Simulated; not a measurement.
# Se4AgIn2, r2SCAN: a self-consistent calculation at fixed positions

Program: an electronic-structure code (development build), plane waves with its own PAW datasets. The cell is a known structure type with other elements put in, then strained and with its atoms displaced. It was generated, and needn't be a real material.

## Input

Lengths are in Å, energies in eV and positions fractional. Keys for the starting density, mixing and convergence are left out.

```yaml
crystal:
  lattice:
    - [-0.052756, 5.718769, -0.012034]
    - [5.567045, -0.052756, 0.058857]
    - [2.6969, 2.845325, -6.13202]
  atoms:
    - { symbol: Se, position: [0.365505, 0.439493, 0.734643] }
    - { symbol: Se, position: [0.559538, 0.100246, 0.268446] }
    - { symbol: Se, position: [0.85893, 0.858581, 0.774578] }
    - { symbol: Se, position: [0.053444, 0.622997, 0.294612] }
    - { symbol: Ag, position: [0.979359, 0.033562, 0.009912] }
    - { symbol: In, position: [0.784224, 0.293444, 0.455065] }
    - { symbol: In, position: [0.524776, 0.464805, 0.998299] }
kpoints:
  mp_grid: { grid: [4, 4, 3], shift: [0.5, 0.5, 0.5] }
magnetization:
  spin_polarized: false
scf:
  occupations: { method: fermi_dirac }
  lower_state_search: "off"
hamiltonian:
  pseudopotentials: { kind: paw }
  xc: r2scan
basis:
  ecutwfc: 500
```

## Result

- Free energy: -40739.8313 eV per cell, -5819.9759 eV per atom (its zero depends on the PAW datasets)
- Energy extrapolated to zero smearing: -40739.7613 eV per cell
- Valence electrons: 109
- k-points at the start of the run: 24
- Spin: not polarised

Electrons near each atom are the smooth valence density's integral over a sphere (radii in Å: Se 1.40, Ag 1.40, In 1.40). The spheres may overlap, only waves up to 11 Å⁻¹ are summed, and the values aren't ionic charges.

| Atom | Electrons |
|---|---|
| Se 1 | 15.01 |
| Se 2 | 15.15 |
| Se 3 | 15.03 |
| Se 4 | 15.52 |
| Ag 5 | 18.09 |
| In 6 | 11.87 |
| In 7 | 11.64 |

Long-wave Fourier components of the smooth valence density, as its integral over the cell times exp(-iG·r), in electrons:

| h k l | d, Å | Re | Im |
|---|---|---|---|
| 0 0 1 | 6.154 | 12.6 | -3.55 |
| 1 0 1 | 5.193 | 7.16 | -4.70 |
| 1 0 0 | 5.178 | 7.90 | 14.7 |
| 0 1 0 | 5.110 | 0.12 | -8.43 |
| 0 1 1 | 5.033 | 5.24 | -1.77 |
| 1 -1 0 | 4.026 | 13.6 | -1.93 |
| 1 1 1 | 3.952 | 13.8 | 10.8 |
| 1 -1 1 | 3.396 | 20.8 | 48.4 |
| 1 1 0 | 3.343 | 18.9 | 38.2 |
| 1 -1 -1 | 3.343 | 45.9 | -41.5 |
| 1 0 2 | 3.340 | 1.24 | 14.9 |
| 0 1 -1 | 3.335 | 16.8 | 8.18 |
| 1 0 -1 | 3.328 | 1.03 | -0.03 |
| 1 1 2 | 3.308 | 29.1 | -46.9 |

This state isn't known to be the ground state.
